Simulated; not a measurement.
# Se2C2Hf2, PBE: a self-consistent calculation at fixed positions

Program: an electronic-structure code (development build), plane waves with its own PAW datasets. The cell is disordered. It was generated, and needn't be a real material.

## Input

Lengths are in Å, energies in eV and positions fractional. Keys for the starting density, mixing and convergence are left out.

```yaml
crystal:
  lattice:
    - [4.7734, 0.658866, 0.056524]
    - [-0.255868, 4.7693, -0.887422]
    - [-0.814853, -0.536777, 4.288186]
  atoms:
    - { symbol: Se, position: [0.922423, 0.170523, 0.919203] }
    - { symbol: Se, position: [0.107093, 0.643707, 0.129627] }
    - { symbol: C, position: [0.566037, 0.472162, 0.960627] }
    - { symbol: C, position: [0.009633, 0.056181, 0.437442] }
    - { symbol: Hf, position: [0.475591, 0.056477, 0.166586] }
    - { symbol: Hf, position: [0.755039, 0.631871, 0.552061] }
kpoints:
  mp_grid: { grid: [4, 4, 4], shift: [0.5, 0.5, 0.0] }
magnetization:
  spin_polarized: false
scf:
  occupations: { method: fermi_dirac }
  lower_state_search: "off"
hamiltonian:
  pseudopotentials: { kind: paw }
  xc: pbe
basis:
  ecutwfc: 420
```

## Result

- Free energy: -42876.7422 eV per cell, -7146.1237 eV per atom (its zero depends on the PAW datasets)
- Energy extrapolated to zero smearing: -42876.6856 eV per cell
- Valence electrons: 92
- k-points at the start of the run: 32
- Spin: not polarised

Electrons near each atom are the smooth valence density's integral over a sphere (radii in Å: Se 1.40, C 1.06, Hf 1.40). The spheres may overlap, only waves up to 11 Å⁻¹ are summed, and the values aren't ionic charges.

| Atom | Electrons |
|---|---|
| Se 1 | 15.44 |
| Se 2 | 15.36 |
| C 3 | 3.52 |
| C 4 | 3.54 |
| Hf 5 | 23.92 |
| Hf 6 | 23.99 |

Long-wave Fourier components of the smooth valence density, as its integral over the cell times exp(-iG·r), in electrons:

| h k l | d, Å | Re | Im |
|---|---|---|---|
| 1 0 0 | 4.731 | 1.82 | 17.3 |
| 0 1 0 | 4.650 | 3.59 | 5.49 |
| 0 0 1 | 4.147 | 10.8 | -14.7 |
| 0 1 -1 | 3.640 | 14.9 | -5.82 |
| 1 0 -1 | 3.428 | 17.4 | -31.2 |
| 1 1 0 | 3.362 | -17.7 | -4.84 |
| 1 -1 0 | 3.272 | -9.23 | -13.6 |
| 1 1 -1 | 3.163 | -5.17 | 0.56 |
| 1 0 1 | 2.880 | -14.1 | -4.70 |
| 0 1 1 | 2.739 | 15.4 | -27.2 |
| 1 -1 1 | 2.670 | -33.6 | 34.8 |
| 1 -1 -1 | 2.479 | -14.5 | -9.87 |
| 2 0 0 | 2.365 | 9.06 | 2.40 |
| 0 2 0 | 2.325 | 5.28 | -40.1 |

This state isn't known to be the ground state.
